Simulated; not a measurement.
# H4Cl4F6Ce2, r2SCAN: a self-consistent calculation at fixed positions

Program: an electronic-structure code (development build), plane waves with its own PAW datasets. The cell is a known structure type with other elements put in, at an estimated volume. It was generated, and needn't be a real material.

## Input

Lengths are in Å, energies in eV and positions fractional. Keys for the starting density, mixing and convergence are left out.

```yaml
crystal:
  lattice:
    - [9.930718, 0.0, 0.0]
    - [0.0, 4.185319, 0.0]
    - [0.0, 0.0, 7.437817]
  atoms:
    - { symbol: H, position: [0.117324, 0.215257, 0.041424] }
    - { symbol: H, position: [0.382676, 0.784743, 0.541424] }
    - { symbol: H, position: [0.882676, 0.215257, 0.041424] }
    - { symbol: H, position: [0.617324, 0.784743, 0.541424] }
    - { symbol: Cl, position: [0.2487, 0.2325, 0.1954] }
    - { symbol: Cl, position: [0.2513, 0.7675, 0.6954] }
    - { symbol: Cl, position: [0.7513, 0.2325, 0.1954] }
    - { symbol: Cl, position: [0.7487, 0.7675, 0.6954] }
    - { symbol: F, position: [0.0, 0.748, 0.213] }
    - { symbol: F, position: [0.5, 0.252, 0.713] }
    - { symbol: F, position: [0.0, 0.274, 0.49] }
    - { symbol: F, position: [0.5, 0.726, 0.99] }
    - { symbol: F, position: [0.0, 0.256, 0.919] }
    - { symbol: F, position: [0.5, 0.744, 0.419] }
    - { symbol: Ce, position: [0.0, 0.3215, 0.25] }
    - { symbol: Ce, position: [0.5, 0.6785, 0.75] }
kpoints:
  mp_grid: { grid: [2, 4, 3], shift: [0.5, 0.5, 0.5] }
magnetization:
  spin_polarized: false
scf:
  occupations: { method: methfessel_paxton, width: 0.2334 }
  lower_state_search: standard
hamiltonian:
  pseudopotentials: { kind: paw }
  xc: r2scan
basis:
  ecutwfc: 500
```

## Result

- Free energy: -22440.8901 eV per cell, -1402.5556 eV per atom (its zero depends on the PAW datasets)
- Energy extrapolated to zero smearing: -22440.8637 eV per cell
- Valence electrons: 98
- k-points at the start of the run: 4
- Spin: not polarised

Electrons near each atom are the smooth valence density's integral over a sphere (radii in Å: H 0.66, Cl 1.28, F 0.96, Ce 1.40). The spheres may overlap, only waves up to 11 Å⁻¹ are summed, and the values aren't ionic charges.

| Atom | Electrons |
|---|---|
| H 1 | 0.56 |
| H 2 | 0.56 |
| H 3 | 0.56 |
| H 4 | 0.56 |
| Cl 5 | 6.24 |
| Cl 6 | 6.24 |
| Cl 7 | 6.24 |
| Cl 8 | 6.24 |
| F 9 | 6.94 |
| F 10 | 6.94 |
| F 11 | 6.88 |
| F 12 | 6.88 |
| F 13 | 6.65 |
| F 14 | 6.65 |
| Ce 15 | 10.67 |
| Ce 16 | 10.67 |

Long-wave Fourier components of the smooth valence density, as its integral over the cell times exp(-iG·r), in electrons:

| h k l | d, Å | Re | Im |
|---|---|---|---|
| 1 0 1 | 5.953 | 3.84 | -25.8 |
| 1 0 -1 | 5.953 | 3.84 | 25.8 |
| 2 0 0 | 4.965 | 33.1 | 0.00 |
| 0 1 0 | 4.185 | -5.81 | 0.00 |
| 1 1 0 | 3.857 | 0.00 | -26.1 |
| 1 -1 0 | 3.857 | 0.00 | 26.1 |
| 0 0 2 | 3.719 | -16.8 | -6.74 |
| 0 1 1 | 3.647 | -11.6 | -4.20 |
| 0 1 -1 | 3.647 | 11.6 | -4.20 |
| 1 1 1 | 3.424 | 1.66 | 4.80 |
| 1 1 -1 | 3.424 | 1.66 | -4.80 |
| 1 -1 1 | 3.424 | 1.66 | 4.80 |
| 1 -1 -1 | 3.424 | 1.66 | -4.80 |
| 2 1 0 | 3.200 | -8.32 | 0.00 |

This state isn't known to be the ground state.
